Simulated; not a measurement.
# DyRu3B2, PBE: a self-consistent calculation at fixed positions

Program: an electronic-structure code (development build), plane waves with its own PAW datasets. The cell is strained, with displaced atoms. It was generated, and needn't be a real material.

## Input

Lengths are in Å, energies in eV and positions fractional. Keys for the starting density, mixing and convergence are left out.

```yaml
crystal:
  lattice:
    - [5.164259, -0.015655, 0.042278]
    - [-2.595687, 4.625289, 0.048451]
    - [0.023208, 0.044111, 3.008552]
  atoms:
    - { symbol: Dy, position: [0.964731, 0.993017, 0.983145] }
    - { symbol: Ru, position: [0.47893, 0.993517, 0.492403] }
    - { symbol: Ru, position: [0.46332, 0.450044, 0.499429] }
    - { symbol: Ru, position: [0.979867, 0.511916, 0.4204] }
    - { symbol: B, position: [0.333233, 0.704865, 0.062501] }
    - { symbol: B, position: [0.648532, 0.311171, 0.980872] }
kpoints:
  mp_grid: { grid: [4, 4, 6], shift: [0.5, 0.5, 0.5] }
magnetization:
  spin_polarized: true
scf:
  occupations: { method: gaussian, width: 0.2156 }
hamiltonian:
  pseudopotentials: { kind: paw }
  xc: pbe
basis:
  ecutwfc: 420
```

## Result

- Free energy: -28553.8525 eV per cell, -4758.9754 eV per atom (its zero depends on the PAW datasets)
- Energy extrapolated to zero smearing: -28553.7715 eV per cell
- Valence electrons: 74
- k-points at the start of the run: 48
- Spin: collinear
- Total spin moment of the cell: about 5.0 μB

Electrons near each atom are the smooth valence density's integral over a sphere (radii in Å: Dy 1.40, Ru 1.40, B 1.15). The spheres may overlap, only waves up to 11 Å⁻¹ are summed, and the values aren't ionic charges. The spin moments are the program's own, from other spheres that don't overlap.

| Atom | Electrons | Spin moment, μB |
|---|---|---|
| Dy 1 | 18.07 | 4.81 |
| Ru 2 | 16.08 | 0.04 |
| Ru 3 | 15.75 | 0.03 |
| Ru 4 | 15.90 | 0.03 |
| B 5 | 3.65 | 0.00 |
| B 6 | 3.55 | -0.01 |

Long-wave Fourier components of the smooth valence density, as its integral over the cell times exp(-iG·r), in electrons:

| h k l | d, Å | Re | Im |
|---|---|---|---|
| 0 1 0 | 4.616 | 2.41 | -1.70 |
| 1 -1 0 | 4.519 | 0.61 | -2.23 |
| 1 0 0 | 4.495 | 0.82 | 0.39 |
| 0 0 1 | 3.007 | -12.6 | -4.28 |
| 1 -2 0 | 2.651 | 5.12 | 7.13 |
| 1 1 0 | 2.636 | 3.42 | 5.43 |
| 2 -1 0 | 2.582 | 4.24 | 2.65 |
| 0 1 1 | 2.555 | 17.8 | 6.92 |
| 1 0 1 | 2.533 | 18.1 | 2.23 |
| 1 -1 -1 | 2.504 | 16.9 | -0.99 |
| 1 -1 1 | 2.503 | 15.7 | 10.0 |
| 0 1 -1 | 2.486 | 15.8 | -2.63 |
| 1 0 -1 | 2.467 | 18.2 | 6.42 |
| 0 2 0 | 2.308 | 28.7 | 4.77 |

This state isn't known to be the ground state. An open f shell has many self-consistent states, and a run often ends in a higher one.
